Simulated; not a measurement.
# NBiCa2La, PBE: a self-consistent calculation at fixed positions

Program: an electronic-structure code (development build), plane waves with its own PAW datasets. The cell is a crystal's, with a point defect. It was generated, and needn't be a real material.

## Input

Lengths are in Å, energies in eV and positions fractional. Keys for the starting density, mixing and convergence are left out.

```yaml
crystal:
  lattice:
    - [4.807217, 0.024844, 0.031547]
    - [0.024844, 4.91148, -0.06069]
    - [0.031547, -0.06069, 4.873556]
  atoms:
    - { symbol: "N", position: [0.491217, 0.516113, 0.470803] }
    - { symbol: Bi, position: [0.988539, 0.99101, 0.002982] }
    - { symbol: Ca, position: [0.01773, 0.493242, 0.467613] }
    - { symbol: La, position: [0.47122, 0.971522, 0.457092] }
    - { symbol: Ca, position: [0.479154, 0.534386, 0.983249] }
kpoints:
  mp_grid: { grid: [4, 4, 4], shift: [0.5, 0.0, 0.5] }
magnetization:
  spin_polarized: false
scf:
  occupations: { method: fermi_dirac }
hamiltonian:
  pseudopotentials: { kind: paw }
  xc: pbe
basis:
  ecutwfc: 420
```

## Result

- Free energy: -22668.5343 eV per cell, -4533.7069 eV per atom (its zero depends on the PAW datasets)
- Energy extrapolated to zero smearing: -22668.4971 eV per cell
- Valence electrons: 51
- k-points at the start of the run: 32
- Spin: not polarised

Electrons near each atom are the smooth valence density's integral over a sphere (radii in Å: N 1.02, Bi 1.40, Ca 1.40, La 1.40). The spheres may overlap, only waves up to 11 Å⁻¹ are summed, and the values aren't ionic charges.

| Atom | Electrons |
|---|---|
| N 1 | 4.86 |
| Bi 2 | 13.05 |
| Ca 3 | 8.64 |
| La 4 | 8.46 |
| Ca 5 | 8.62 |

Long-wave Fourier components of the smooth valence density, as its integral over the cell times exp(-iG·r), in electrons:

| h k l | d, Å | Re | Im |
|---|---|---|---|
| 0 1 0 | 4.910 | -0.92 | 3.77 |
| 0 0 1 | 4.872 | 0.27 | -3.74 |
| 1 0 0 | 4.807 | -0.06 | -2.56 |
| 0 1 -1 | 3.502 | 8.21 | 1.01 |
| 1 1 0 | 3.453 | 8.33 | -0.89 |
| 1 0 1 | 3.445 | 5.09 | 1.56 |
| 1 -1 0 | 3.417 | 7.67 | 3.83 |
| 0 1 1 | 3.416 | 8.37 | 0.73 |
| 1 0 -1 | 3.399 | 5.62 | 1.64 |
| 1 -1 1 | 2.833 | 17.9 | 2.44 |
| 1 1 -1 | 2.828 | 18.0 | -0.29 |
| 1 1 1 | 2.807 | 17.4 | 3.27 |
| 1 -1 -1 | 2.763 | 17.2 | -1.18 |
| 0 2 0 | 2.455 | 20.3 | -0.55 |

This state isn't known to be the ground state.
